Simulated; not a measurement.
# O8Mg2Na4Si2, r2SCAN: a self-consistent calculation at fixed positions

Program: an electronic-structure code (development build), plane waves with its own PAW datasets. The cell is strained, with displaced atoms. It was generated, and needn't be a real material.

## Input

Lengths are in Å, energies in eV and positions fractional. Keys for the starting density, mixing and convergence are left out.

```yaml
crystal:
  lattice:
    - [7.240406, -0.008732, 0.012943]
    - [-0.006826, 5.62106, -0.002775]
    - [0.012543, -0.002665, 5.44577]
  atoms:
    - { symbol: O, position: [0.712313, 0.644451, 0.398732] }
    - { symbol: O, position: [0.218235, 0.389159, 0.947646] }
    - { symbol: O, position: [0.279475, 0.722836, 0.297003] }
    - { symbol: O, position: [0.766409, 0.291225, 0.800533] }
    - { symbol: Mg, position: [0.974321, 0.170448, 0.992068] }
    - { symbol: Mg, position: [0.483846, 0.803187, 0.485429] }
    - { symbol: O, position: [0.918717, 0.231059, 0.320634] }
    - { symbol: O, position: [0.438949, 0.770386, 0.853141] }
    - { symbol: O, position: [0.566665, 0.152005, 0.429838] }
    - { symbol: O, position: [0.069892, 0.87418, 0.910949] }
    - { symbol: Na, position: [0.497337, 0.17241, 0.972119] }
    - { symbol: Na, position: [0.987437, 0.816572, 0.502737] }
    - { symbol: Na, position: [0.767749, 0.649275, 0.982131] }
    - { symbol: Na, position: [0.231796, 0.379765, 0.501571] }
    - { symbol: Si, position: [0.247957, 0.677632, 0.990069] }
    - { symbol: Si, position: [0.731332, 0.338945, 0.540363] }
kpoints:
  mp_grid: { grid: [3, 3, 4], shift: [0.0, 0.5, 0.5] }
magnetization:
  spin_polarized: false
scf:
  occupations: { method: fermi_dirac, width: 0.0911 }
  lower_state_search: "off"
hamiltonian:
  pseudopotentials: { kind: paw }
  xc: r2scan
basis:
  ecutwfc: 500
```

## Result

- Free energy: -15652.0715 eV per cell, -978.2545 eV per atom (its zero depends on the PAW datasets)
- Energy extrapolated to zero smearing: -15652.0715 eV per cell
- Valence electrons: 112
- k-points at the start of the run: 18
- Spin: not polarised

Electrons near each atom are the smooth valence density's integral over a sphere (radii in Å: O 0.95, Mg 1.40, Na 1.40, Si 1.40). The spheres may overlap, only waves up to 11 Å⁻¹ are summed, and the values aren't ionic charges.

| Atom | Electrons |
|---|---|
| O 1 | 5.71 |
| O 2 | 5.81 |
| O 3 | 5.85 |
| O 4 | 6.01 |
| Mg 5 | 9.98 |
| Mg 6 | 9.85 |
| O 7 | 5.72 |
| O 8 | 5.83 |
| O 9 | 5.77 |
| O 10 | 5.80 |
| Na 11 | 8.34 |
| Na 12 | 8.36 |
| Na 13 | 8.35 |
| Na 14 | 8.31 |
| Si 15 | 6.28 |
| Si 16 | 6.23 |

Long-wave Fourier components of the smooth valence density, as the integral over the cell of the density times exp(-iG·r), in electrons:

| h k l | d, Å | Re | Im |
|---|---|---|---|
| 1 0 0 | 7.240 | 0.38 | 1.57 |
| 0 1 0 | 5.621 | -0.55 | 2.23 |
| 0 0 1 | 5.446 | 1.43 | 1.05 |
| 1 -1 0 | 4.445 | -4.30 | 7.72 |
| 1 1 0 | 4.435 | 4.72 | -4.80 |
| 1 0 1 | 4.361 | 7.01 | -0.93 |
| 1 0 -1 | 4.344 | 7.74 | 1.23 |
| 0 1 -1 | 3.913 | -0.45 | -11.5 |
| 0 1 1 | 3.909 | 4.05 | -10.2 |
| 2 0 0 | 3.620 | 6.36 | 3.69 |
| 1 -1 1 | 3.449 | 6.98 | -4.24 |
| 1 1 1 | 3.442 | 1.66 | -3.95 |
| 1 -1 -1 | 3.438 | -1.10 | -5.42 |
| 1 1 -1 | 3.436 | 4.56 | -5.71 |

This state isn't known to be the ground state.
